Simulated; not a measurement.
# FeBi2Te4, PBE: a self-consistent calculation at fixed positions

Program: an electronic-structure code (development build), plane waves with its own PAW datasets. The cell is a known structure type with other elements put in, at an estimated volume. It was generated, and needn't be a real material.

## Input

Lengths are in Å, energies in eV and positions fractional. Keys for the starting density, mixing and convergence are left out.

```yaml
crystal:
  lattice:
    - [2.189736, 3.79273, 0.0]
    - [-2.189736, 3.79273, 0.0]
    - [0.0, -2.528487, 13.780802]
  atoms:
    - { symbol: Fe, position: [0.0, 0.0, 0.0] }
    - { symbol: Bi, position: [0.4249, 0.4249, 0.2747] }
    - { symbol: Bi, position: [0.5751, 0.5751, 0.7253] }
    - { symbol: Te, position: [0.1333, 0.1333, 0.3999] }
    - { symbol: Te, position: [0.8667, 0.8667, 0.6001] }
    - { symbol: Te, position: [0.2944, 0.2944, 0.8832] }
    - { symbol: Te, position: [0.7056, 0.7056, 0.1168] }
kpoints:
  mp_grid: { grid: [5, 5, 2], shift: [0.5, 0.5, 0.0] }
magnetization:
  spin_polarized: false
scf:
  occupations: { method: fermi_dirac }
  lower_state_search: "off"
hamiltonian:
  pseudopotentials: { kind: paw }
  xc: pbe
basis:
  ecutwfc: 420
```

## Result

- Free energy: -57192.3090 eV per cell, -8170.3299 eV per atom (its zero depends on the PAW datasets)
- Energy extrapolated to zero smearing: -57192.1591 eV per cell
- Valence electrons: 110
- k-points at the start of the run: 18
- Spin: not polarised

Electrons near each atom are the smooth valence density's integral over a sphere (radii in Å: Fe 1.40, Bi 1.40, Te 1.40). The spheres may overlap, only waves up to 11 Å⁻¹ are summed, and the values aren't ionic charges.

| Atom | Electrons |
|---|---|
| Fe 1 | 15.02 |
| Bi 2 | 12.67 |
| Bi 3 | 12.67 |
| Te 4 | 14.03 |
| Te 5 | 14.03 |
| Te 6 | 14.00 |
| Te 7 | 14.00 |

Long-wave Fourier components of the smooth valence density, as its integral over the cell times exp(-iG·r), in electrons:

| h k l | d, Å | Re | Im |
|---|---|---|---|
| 0 0 1 | 13.781 | 9.22 | 0.00 |
| 0 0 2 | 6.890 | 1.95 | 0.00 |
| 0 0 3 | 4.594 | 16.5 | 0.00 |
| 0 1 0 | 3.777 | 4.35 | 0.00 |
| 1 0 0 | 3.777 | 4.35 | 0.00 |
| 1 1 -1 | 3.777 | 4.35 | 0.00 |
| 0 1 -1 | 3.731 | 2.84 | 0.00 |
| 1 0 -1 | 3.731 | 2.84 | 0.00 |
| 1 1 0 | 3.731 | 2.84 | 0.00 |
| 1 1 -2 | 3.561 | -4.87 | 0.00 |
| 0 1 1 | 3.561 | -4.88 | 0.00 |
| 1 0 1 | 3.561 | -4.88 | 0.00 |
| 0 1 -2 | 3.447 | -6.19 | 0.00 |
| 1 0 -2 | 3.447 | -6.19 | 0.00 |

This state isn't known to be the ground state.
